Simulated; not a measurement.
# Si2LuPt2, HSE06: a self-consistent calculation at fixed positions

Program: an electronic-structure code (development build), plane waves with its own PAW datasets. The cell matches entry 1538219 of the Crystallography Open Database, at 1.047 times its volume per atom.

## Input

Lengths are in Å, energies in eV and positions fractional. Keys for the starting density, mixing and convergence are left out.

```yaml
crystal:
  lattice:
    - [0.0, 4.15812, 0.0]
    - [4.15812, 0.0, 0.0]
    - [2.07906, 2.07906, -5.0457]
  atoms:
    - { symbol: Si, position: [0.37, 0.37, 0.26] }
    - { symbol: Si, position: [0.63, 0.63, 0.74] }
    - { symbol: Lu, position: [0.0, 0.0, 0.0] }
    - { symbol: Pt, position: [0.75, 0.25, 0.5] }
    - { symbol: Pt, position: [0.25, 0.75, 0.5] }
kpoints:
  mp_grid: { grid: [3, 3, 2], shift: [0, 0, 0] }
magnetization:
  spin_polarized: false
scf:
  occupations: { method: fermi_dirac }
hamiltonian:
  pseudopotentials: { kind: paw }
  xc: hse06
basis:
  ecutwfc: 420
```

## Result

The hybrid ran on the mesh above. Its free energy and density were then corrected to a 5×5×4 mesh, by adding the change that a PBE run showed between the two meshes.

- Free energy: -41060.1321 eV per cell, -8212.0264 eV per atom (its zero depends on the PAW datasets)
- Valence electrons: 69
- k-points at the start of the run: 8
- Spin: not polarised

Electrons near each atom are the smooth valence density's integral over a sphere (radii in Å: Si 1.40, Lu 1.40, Pt 1.40). The spheres may overlap, only waves up to 11 Å⁻¹ are summed, and the values aren't ionic charges.

| Atom | Electrons |
|---|---|
| Si 1 | 3.83 |
| Si 2 | 3.83 |
| Lu 3 | 22.67 |
| Pt 4 | 17.35 |
| Pt 5 | 17.35 |

Long-wave Fourier components of the smooth valence density, as its integral over the cell times exp(-iG·r), in electrons:

| h k l | d, Å | Re | Im |
|---|---|---|---|
| 0 0 1 | 5.046 | -8.81 | 0.00 |
| 0 1 0 | 3.845 | 16.8 | 0.00 |
| 0 1 1 | 3.845 | 16.8 | 0.00 |
| 1 0 0 | 3.845 | 16.8 | 0.00 |
| 1 0 1 | 3.845 | 16.8 | 0.00 |
| 1 1 1 | 2.940 | -2.55 | 0.00 |
| 1 -1 0 | 2.940 | -2.56 | 0.00 |
| 0 1 2 | 2.615 | 16.7 | 0.00 |
| 0 1 -1 | 2.615 | 16.6 | 0.00 |
| 1 0 2 | 2.615 | 16.7 | 0.00 |
| 1 0 -1 | 2.615 | 16.6 | 0.00 |
| 1 1 0 | 2.540 | 33.5 | 0.00 |
| 1 1 2 | 2.540 | 33.5 | 0.00 |
| 1 -1 1 | 2.540 | 33.5 | 0.00 |

This state isn't known to be the ground state.
